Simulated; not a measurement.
# HoAg4Sb2, PBE +U: a self-consistent calculation at fixed positions

Program: an electronic-structure code (development build), plane waves with its own PAW datasets. The cell is a known structure type with other elements put in, at an estimated volume. It was generated, and needn't be a real material.

## Input

Lengths are in Å, energies in eV and positions fractional. Keys for the starting density, mixing and convergence are left out.

```yaml
crystal:
  lattice:
    - [2.3378231, 4.04922175, 0.0]
    - [-2.3378231, 4.04922175, 0.0]
    - [0.0, -2.69948117, 8.14560677]
  atoms:
    - { symbol: Ho, position: [0.0, 0.0, 0.0] }
    - { symbol: Ag, position: [0.14196, 0.14196, 0.42588] }
    - { symbol: Ag, position: [0.85804, 0.85804, 0.57412] }
    - { symbol: Ag, position: [0.43411, 0.43411, 0.30233] }
    - { symbol: Ag, position: [0.56589, 0.56589, 0.69767] }
    - { symbol: Sb, position: [0.25634, 0.25634, 0.76902] }
    - { symbol: Sb, position: [0.74366, 0.74366, 0.23098] }
kpoints:
  mp_grid: { grid: [5, 5, 3], shift: [0.0, 0.0, 0.5] }
magnetization:
  spin_polarized: true
scf:
  occupations: { method: fermi_dirac }
hamiltonian:
  pseudopotentials: { kind: paw }
  xc: pbe
  hubbard: { projectors: atomic, sites: [{ species: Ho, l: f, u_eff: 6.88 }] }
basis:
  ecutwfc: 420
```

## Result

- Free energy: -54651.8168 eV per cell, -7807.4024 eV per atom (its zero depends on the PAW datasets)
- Energy extrapolated to zero smearing: -54651.7956 eV per cell
- Valence electrons: 127
- k-points at the start of the run: 38 (the crystal's symmetry wasn't imposed)
- Spin: collinear
- Total spin moment of the cell: about 3.0 μB

Electrons near each atom are the smooth valence density's integral over a sphere (radii in Å: Ho 1.40, Ag 1.40, Sb 1.40). The spheres may overlap, only waves up to 11 Å⁻¹ are summed, and the values aren't ionic charges. The spin moments are the program's own, from other spheres that don't overlap.

| Atom | Electrons | Spin moment, μB |
|---|---|---|
| Ho 1 | 18.96 | 3.04 |
| Ag 2 | 18.07 | 0.00 |
| Ag 3 | 18.07 | 0.00 |
| Ag 4 | 18.13 | 0.00 |
| Ag 5 | 18.13 | 0.00 |
| Sb 6 | 13.22 | 0.00 |
| Sb 7 | 13.22 | 0.00 |

Eigenvalues of the Hubbard occupation matrices (spin up; spin down):

- Ho 1 4f: 1.00 1.00 1.00 1.00 1.00 1.00 1.00; 0.00 0.00 0.00 0.99 0.99 0.99 0.99

Long-wave Fourier components of the smooth valence density, as its integral over the cell times exp(-iG·r), in electrons:

| h k l | d, Å | Re | Im |
|---|---|---|---|
| 0 0 1 | 8.146 | -20.7 | 0.00 |
| 0 0 2 | 4.073 | -11.0 | 0.00 |
| 0 1 0 | 3.995 | 6.53 | 0.00 |
| 1 0 0 | 3.995 | 6.53 | 0.00 |
| 1 1 -1 | 3.995 | 6.53 | 0.00 |
| 0 1 -1 | 3.844 | 8.13 | 0.00 |
| 1 0 -1 | 3.844 | 8.13 | 0.00 |
| 1 1 0 | 3.844 | 8.13 | 0.00 |
| 0 1 1 | 3.375 | 6.71 | 0.00 |
| 1 0 1 | 3.375 | 6.71 | 0.00 |
| 1 1 -2 | 3.375 | 6.70 | 0.00 |
| 0 1 -2 | 3.118 | 16.3 | 0.00 |
| 1 0 -2 | 3.118 | 16.3 | 0.00 |
| 1 1 1 | 3.118 | 16.3 | 0.00 |

This state isn't known to be the ground state. An open f shell has many self-consistent states, and a run often ends in a higher one.
